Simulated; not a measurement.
# Co2MoB4, LDA +U: a self-consistent calculation at fixed positions

Program: an electronic-structure code (development build), plane waves with its own PAW datasets. The cell is strained, with displaced atoms. It was generated, and needn't be a real material.

## Input

Lengths are in Å, energies in eV and positions fractional. Keys for the starting density, mixing and convergence are left out.

```yaml
crystal:
  lattice:
    - [-0.051182, 0.030768, 2.968951]
    - [3.092458, 0.075983, -0.052216]
    - [1.72692, 6.512767, -1.446508]
  atoms:
    - { symbol: Co, position: [0.173714, 0.841454, 0.3493], spin: 3, spin_axis: [1.0, 0.0, 0.0] }
    - { symbol: Co, position: [0.822601, 0.17905, 0.63879], spin: 3, spin_axis: [-0.5, 0.86602, 0.0] }
    - { symbol: Mo, position: [0.494074, 0.978063, 0.008855], spin: 2, spin_axis: [-0.49999, -0.86603, 0.0] }
    - { symbol: B, position: [0.358208, 0.620203, 0.750555] }
    - { symbol: B, position: [0.626798, 0.355413, 0.261745] }
    - { symbol: B, position: [0.919523, 0.533125, 0.889434] }
    - { symbol: B, position: [0.052814, 0.425468, 0.111873] }
kpoints:
  mp_grid: { grid: [6, 6, 3], shift: [0.5, 0.5, 0.0] }
magnetization:
  noncollinear: true
  spin_orbit: false
scf:
  occupations: { method: fermi_dirac }
hamiltonian:
  pseudopotentials: { kind: paw }
  xc: lda
  hubbard:
    projectors: all-electron-ortho-atomic
    sites:
      - { species: Co, l: d, u: 4.92, j: 0.84 }
      - { species: Mo, l: d, u: 1.97, j: 0.96 }
basis:
  ecutwfc: 420
```

## Result

- Free energy: -15560.7386 eV per cell, -2222.9627 eV per atom (its zero depends on the PAW datasets)
- Energy extrapolated to zero smearing: -15560.7086 eV per cell
- Valence electrons: 60
- k-points at the start of the run: 108
- Spin: spinor wavefunctions
- Total spin moment of the cell: about (0.3, 2.4, 0.0) μB

Electrons near each atom are the smooth valence density's integral over a sphere (radii in Å: Co 1.39, Mo 1.40, B 1.15). The spheres may overlap, only waves up to 11 Å⁻¹ are summed, and the values aren't ionic charges. The spin moments are the program's own, under a smooth weight round each atom that overlaps its neighbours', so an atom can show some of a neighbour's spin and they needn't add up to the total.

| Atom | Electrons | Spin moment (x, y, z), μB |
|---|---|---|
| Co 1 | 17.13 | 0.71, 0.77, 0.00 |
| Co 2 | 16.83 | -0.39, 1.57, 0.00 |
| Mo 3 | 13.64 | -0.03, -0.06, 0.00 |
| B 4 | 3.27 | -0.02, 0.06, 0.00 |
| B 5 | 3.30 | 0.02, 0.02, 0.00 |
| B 6 | 4.04 | -0.01, 0.06, 0.00 |
| B 7 | 4.08 | 0.02, 0.04, 0.00 |

Eigenvalues of the Hubbard occupation matrices (spin and orbital together):

- Co 1 3d: 0.18 0.69 0.71 0.79 0.85 0.90 0.91 0.92 0.95 0.97
- Co 2 3d: 0.18 0.23 0.80 0.87 0.87 0.91 0.93 0.95 0.98 0.98
- Mo 3 4d: 0.47 0.47 0.48 0.50 0.52 0.53 0.53 0.55 0.56 0.60

Long-wave Fourier components of the smooth valence density, as its integral over the cell times exp(-iG·r), in electrons:

| h k l | d, Å | Re | Im |
|---|---|---|---|
| 0 0 1 | 6.483 | -3.56 | -1.45 |
| 0 0 2 | 3.242 | -0.65 | -1.10 |
| 0 1 1 | 3.038 | 12.9 | -0.08 |
| 0 1 0 | 2.972 | 15.4 | -0.22 |
| 1 0 0 | 2.906 | 4.49 | -0.08 |
| 1 0 -1 | 2.879 | 3.93 | -0.82 |
| 0 1 2 | 2.573 | -15.5 | -0.20 |
| 1 0 1 | 2.471 | -25.8 | -0.86 |
| 0 1 -1 | 2.457 | -15.8 | 3.49 |
| 1 0 -2 | 2.422 | -25.1 | 0.78 |
| 1 -1 -1 | 2.178 | 15.2 | 1.11 |
| 0 0 3 | 2.161 | 22.9 | 1.28 |
| 1 1 0 | 2.103 | 15.0 | -2.07 |
| 1 -1 -2 | 2.076 | -18.9 | -0.01 |

This state isn't known to be the ground state.
